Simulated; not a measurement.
# CsI, a composed functional: a self-consistent calculation at fixed positions

Program: an electronic-structure code (development build), plane waves with its own PAW datasets. The cell is a known structure type with other elements put in, at an estimated volume. It was generated, and needn't be a real material.

## Input

Lengths are in Å, energies in eV and positions fractional. Keys for the starting density, mixing and convergence are left out.

```yaml
crystal:
  lattice:
    - [0.0, 3.6676, 3.6676]
    - [3.6676, 0.0, 3.6676]
    - [3.6676, 3.6676, 0.0]
  atoms:
    - { symbol: Cs, position: [0.0, 0.0, 0.0] }
    - { symbol: I, position: [0.5, 0.5, 0.5] }
kpoints:
  mp_grid: { grid: [4, 4, 4], shift: [0.0, 0.0, 0.0] }
magnetization:
  spin_polarized: false
scf:
  occupations: { method: fermi_dirac, width: 0.021 }
  lower_state_search: "off"
hamiltonian:
  pseudopotentials: { kind: paw }
  xc: { exchange: r2scan, correlation: pbe }
basis:
  ecutwfc: 500
```

## Result

- Free energy: -13216.5531 eV per cell, -6608.2765 eV per atom (its zero depends on the PAW datasets)
- Energy extrapolated to zero smearing: -13216.5531 eV per cell
- Valence electrons: 26
- k-points at the start of the run: 8
- Spin: not polarised

Electrons near each atom are the smooth valence density's integral over a sphere (radii in Å: Cs 1.40, I 1.40). The spheres may overlap, only waves up to 11 Å⁻¹ are summed, and the values aren't ionic charges.

| Atom | Electrons |
|---|---|
| Cs 1 | 6.71 |
| I 2 | 15.18 |

Long-wave Fourier components of the smooth valence density, as its integral over the cell times exp(-iG·r), in electrons:

| h k l | d, Å | Re | Im |
|---|---|---|---|
| 0 0 1 | 4.235 | -7.96 | 0.00 |
| 0 1 0 | 4.235 | -7.96 | 0.00 |
| 1 0 0 | 4.235 | -7.96 | 0.00 |
| 1 1 1 | 4.235 | -7.96 | 0.00 |
| 0 1 1 | 3.668 | 16.1 | 0.00 |
| 1 0 1 | 3.668 | 16.1 | 0.00 |
| 1 1 0 | 3.668 | 16.1 | 0.00 |
| 0 1 -1 | 2.593 | 10.8 | 0.00 |
| 1 0 -1 | 2.593 | 10.8 | 0.00 |
| 1 1 2 | 2.593 | 10.8 | 0.00 |
| 1 2 1 | 2.593 | 10.8 | 0.00 |
| 1 -1 0 | 2.593 | 10.8 | 0.00 |
| 2 1 1 | 2.593 | 10.8 | 0.00 |
| 0 1 2 | 2.212 | -6.14 | 0.00 |

This state isn't known to be the ground state.
